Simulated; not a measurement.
# Re4Be8, BLYP: a self-consistent calculation at fixed positions

Program: an electronic-structure code (development build), plane waves with its own PAW datasets. The cell is a known structure type with other elements put in, at an estimated volume. It was generated, and needn't be a real material.

## Input

Lengths are in Å, energies in eV and positions fractional. Keys for the starting density, mixing and convergence are left out.

```yaml
crystal:
  lattice:
    - [2.24435778, 3.88734105, 0.0]
    - [-2.24435778, 3.88734105, 0.0]
    - [0.0, 0.0, 7.39112737]
  atoms:
    - { symbol: Re, position: [0.33333, 0.33334, 0.06681] }
    - { symbol: Re, position: [0.66667, 0.66666, 0.56681] }
    - { symbol: Re, position: [0.33333, 0.33334, 0.43319] }
    - { symbol: Re, position: [0.66667, 0.66666, 0.93319] }
    - { symbol: Be, position: [0.0, 0.0, 0.0] }
    - { symbol: Be, position: [0.0, 0.0, 0.5] }
    - { symbol: Be, position: [0.33977, 0.83011, 0.25] }
    - { symbol: Be, position: [0.16988, 0.16989, 0.75] }
    - { symbol: Be, position: [0.83012, 0.33976, 0.25] }
    - { symbol: Be, position: [0.66023, 0.16989, 0.75] }
    - { symbol: Be, position: [0.83012, 0.83011, 0.25] }
    - { symbol: Be, position: [0.16988, 0.66024, 0.75] }
kpoints:
  mp_grid: { grid: [5, 5, 3], shift: [0.0, 0.0, 0.0] }
magnetization:
  spin_polarized: false
scf:
  occupations: { method: cold, width: 0.2339 }
  lower_state_search: "off"
hamiltonian:
  pseudopotentials: { kind: paw }
  xc: blyp
basis:
  ecutwfc: 420
```

## Result

- Free energy: -44317.0744 eV per cell, -3693.0895 eV per atom (its zero depends on the PAW datasets)
- Energy extrapolated to zero smearing: -44317.0805 eV per cell
- Valence electrons: 76
- k-points at the start of the run: 10
- Spin: not polarised

Electrons near each atom are the smooth valence density's integral over a sphere (radii in Å: Re 1.40, Be 1.31). The spheres may overlap, only waves up to 11 Å⁻¹ are summed, and the values aren't ionic charges.

| Atom | Electrons |
|---|---|
| Re 1 | 13.71 |
| Re 2 | 13.71 |
| Re 3 | 13.71 |
| Re 4 | 13.71 |
| Be 5 | 2.30 |
| Be 6 | 2.30 |
| Be 7 | 2.34 |
| Be 8 | 2.34 |
| Be 9 | 2.34 |
| Be 10 | 2.34 |
| Be 11 | 2.34 |
| Be 12 | 2.34 |

Long-wave Fourier components of the smooth valence density, as its integral over the cell times exp(-iG·r), in electrons:

| h k l | d, Å | Re | Im |
|---|---|---|---|
| 0 1 0 | 3.887 | -17.7 | 0.00 |
| 1 0 0 | 3.887 | -17.7 | 0.00 |
| 1 1 0 | 3.887 | -17.7 | 0.00 |
| 0 0 2 | 3.696 | 22.8 | 0.00 |
| 0 1 1 | 3.441 | -11.7 | 0.00 |
| 0 1 -1 | 3.441 | 11.7 | 0.00 |
| 1 0 1 | 3.441 | -11.7 | 0.00 |
| 1 0 -1 | 3.441 | 11.7 | 0.00 |
| 1 1 1 | 3.441 | 11.7 | 0.00 |
| 1 1 -1 | 3.441 | -11.7 | 0.00 |
| 0 1 2 | 2.678 | -9.10 | 0.00 |
| 0 1 -2 | 2.678 | -9.10 | 0.00 |
| 1 0 2 | 2.678 | -9.10 | 0.00 |
| 1 0 -2 | 2.678 | -9.10 | 0.00 |

This state isn't known to be the ground state.
